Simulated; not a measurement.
# OBi, r2SCAN: a self-consistent calculation at fixed positions

Program: an electronic-structure code (development build), plane waves with its own PAW datasets. The system is an isolated atom, molecule or cluster in a periodic box.

## Input

Lengths are in Å, energies in eV and positions fractional. Keys for the starting density, mixing and convergence are left out.

```yaml
crystal:
  lattice:
    - [10.152248, 0.0, 0.0]
    - [0.0, 11.644227, 0.0]
    - [0.0, 0.0, 10.842013]
  atoms:
    - { symbol: O, position: [0.523573849, 0.610870953, 0.551570093], spin: 0.5 }
    - { symbol: Bi, position: [0.476426151, 0.389129047, 0.448429907], spin: 0.5 }
kpoints:
  mp_grid: { grid: [1, 1, 1], shift: [0.0, 0.0, 0.0] }
magnetization:
  spin_polarized: true
scf:
  occupations: { method: fermi_dirac, width: 0.0161 }
hamiltonian:
  pseudopotentials: { kind: paw }
  xc: r2scan
basis:
  ecutwfc: 500
```

## Result

- Free energy: -12973.0664 eV per cell, -6486.5332 eV per atom (its zero depends on the PAW datasets)
- Energy extrapolated to zero smearing: -12973.0664 eV per cell
- Valence electrons: 21
- k-points at the start of the run: 1
- Spin: collinear
- Total spin moment of the cell: about 1.0 μB

Electrons near each atom are the smooth valence density's integral over a sphere (radii in Å: O 0.95, Bi 1.40). The spheres may overlap, only waves up to 11 Å⁻¹ are summed, and the values aren't ionic charges. The spin moments are the program's own, from other spheres that don't overlap.

| Atom | Electrons | Spin moment, μB |
|---|---|---|
| O 1 | 5.17 | -1.41 |
| Bi 2 | 12.59 | 0.85 |

Long-wave Fourier components of the smooth valence density, as its integral over the cell times exp(-iG·r), in electrons:

| h k l | d, Å | Re | Im |
|---|---|---|---|
| 0 1 0 | 11.644 | -15.4 | -5.05 |
| 0 0 1 | 10.842 | -18.9 | -2.47 |
| 1 0 0 | 10.152 | -19.6 | -1.13 |
| 0 1 1 | 7.935 | 10.0 | 6.23 |
| 0 1 -1 | 7.935 | 17.8 | 2.65 |
| 1 1 0 | 7.652 | 12.7 | 5.39 |
| 1 -1 0 | 7.652 | 16.2 | -3.76 |
| 1 0 1 | 7.411 | 16.8 | 3.26 |
| 1 0 -1 | 7.411 | 18.7 | -1.24 |
| 1 1 1 | 6.252 | -7.13 | -6.22 |
| 1 1 -1 | 6.252 | -15.8 | -3.31 |
| 1 -1 1 | 6.252 | -17.6 | 1.50 |
| 1 -1 -1 | 6.252 | -11.7 | 5.13 |
| 0 2 0 | 5.822 | 3.15 | 6.45 |

This state isn't known to be the ground state.
